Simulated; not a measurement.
# Sn6Y10, PBEsol: a self-consistent calculation at fixed positions

Program: an electronic-structure code (development build), plane waves with its own PAW datasets. The cell is strained, with displaced atoms. It was generated, and needn't be a real material.

## Input

Lengths are in Å, energies in eV and positions fractional. Keys for the starting density, mixing and convergence are left out.

```yaml
crystal:
  lattice:
    - [8.596151, 0.006903, -0.070111]
    - [-4.292097, 7.622995, 0.111654]
    - [-0.051477, 0.064941, 6.216507]
  atoms:
    - { symbol: Sn, position: [0.605823, 0.997595, 0.250857] }
    - { symbol: Sn, position: [0.613286, 0.61518, 0.754804] }
    - { symbol: Sn, position: [0.996217, 0.605967, 0.244297] }
    - { symbol: Sn, position: [0.376028, 0.999252, 0.760417] }
    - { symbol: Sn, position: [0.393005, 0.388475, 0.248374] }
    - { symbol: Sn, position: [0.002882, 0.386568, 0.74464] }
    - { symbol: "Y", position: [0.251287, 0.003517, 0.251581] }
    - { symbol: "Y", position: [0.24492, 0.246518, 0.757843] }
    - { symbol: "Y", position: [0.001341, 0.247712, 0.250102] }
    - { symbol: "Y", position: [0.754204, 0.002054, 0.750598] }
    - { symbol: "Y", position: [0.748267, 0.744012, 0.252711] }
    - { symbol: "Y", position: [0.00289, 0.745136, 0.74867] }
    - { symbol: "Y", position: [0.332637, 0.666119, 0.000802] }
    - { symbol: "Y", position: [0.659306, 0.338894, 0.492615] }
    - { symbol: "Y", position: [0.663466, 0.333878, 0.998653] }
    - { symbol: "Y", position: [0.340996, 0.674845, 0.497457] }
kpoints:
  mp_grid: { grid: [3, 3, 3], shift: [0.0, 0.0, 0.5] }
magnetization:
  spin_polarized: false
scf:
  occupations: { method: fermi_dirac }
  lower_state_search: "off"
hamiltonian:
  pseudopotentials: { kind: paw }
  xc: pbesol
basis:
  ecutwfc: 420
```

## Result

- Free energy: -73661.6167 eV per cell, -4603.8510 eV per atom (its zero depends on the PAW datasets)
- Energy extrapolated to zero smearing: -73661.4038 eV per cell
- Valence electrons: 194
- k-points at the start of the run: 14
- Spin: not polarised

Electrons near each atom are the smooth valence density's integral over a sphere (radii in Å: Sn 1.40, Y 1.40). The spheres may overlap, only waves up to 11 Å⁻¹ are summed, and the values aren't ionic charges.

| Atom | Electrons |
|---|---|
| Sn 1 | 12.54 |
| Sn 2 | 12.55 |
| Sn 3 | 12.54 |
| Sn 4 | 12.55 |
| Sn 5 | 12.58 |
| Sn 6 | 12.54 |
| Y 7 | 8.90 |
| Y 8 | 8.92 |
| Y 9 | 8.88 |
| Y 10 | 8.87 |
| Y 11 | 8.91 |
| Y 12 | 8.92 |
| Y 13 | 9.03 |
| Y 14 | 9.03 |
| Y 15 | 9.03 |
| Y 16 | 9.02 |

Long-wave Fourier components of the smooth valence density, as its integral over the cell times exp(-iG·r), in electrons:

| h k l | d, Å | Re | Im |
|---|---|---|---|
| 0 1 0 | 7.625 | -13.7 | 0.08 |
| 1 0 0 | 7.494 | -13.7 | -1.00 |
| 1 -1 0 | 7.482 | -11.9 | -1.36 |
| 0 0 1 | 6.215 | 1.42 | -0.57 |
| 0 1 1 | 4.867 | -0.38 | 0.55 |
| 1 -1 -1 | 4.839 | 0.42 | -1.33 |
| 1 0 -1 | 4.794 | -1.45 | -2.93 |
| 1 0 1 | 4.774 | 0.82 | 1.12 |
| 0 1 -1 | 4.770 | 0.56 | -1.12 |
| 1 -1 1 | 4.724 | -0.80 | -0.01 |
| 1 1 0 | 4.379 | -14.2 | -2.88 |
| 1 -2 0 | 4.372 | -13.2 | 1.55 |
| 2 -1 0 | 4.298 | -14.7 | 2.25 |
| 0 2 0 | 3.813 | -0.46 | -0.76 |

This state isn't known to be the ground state.
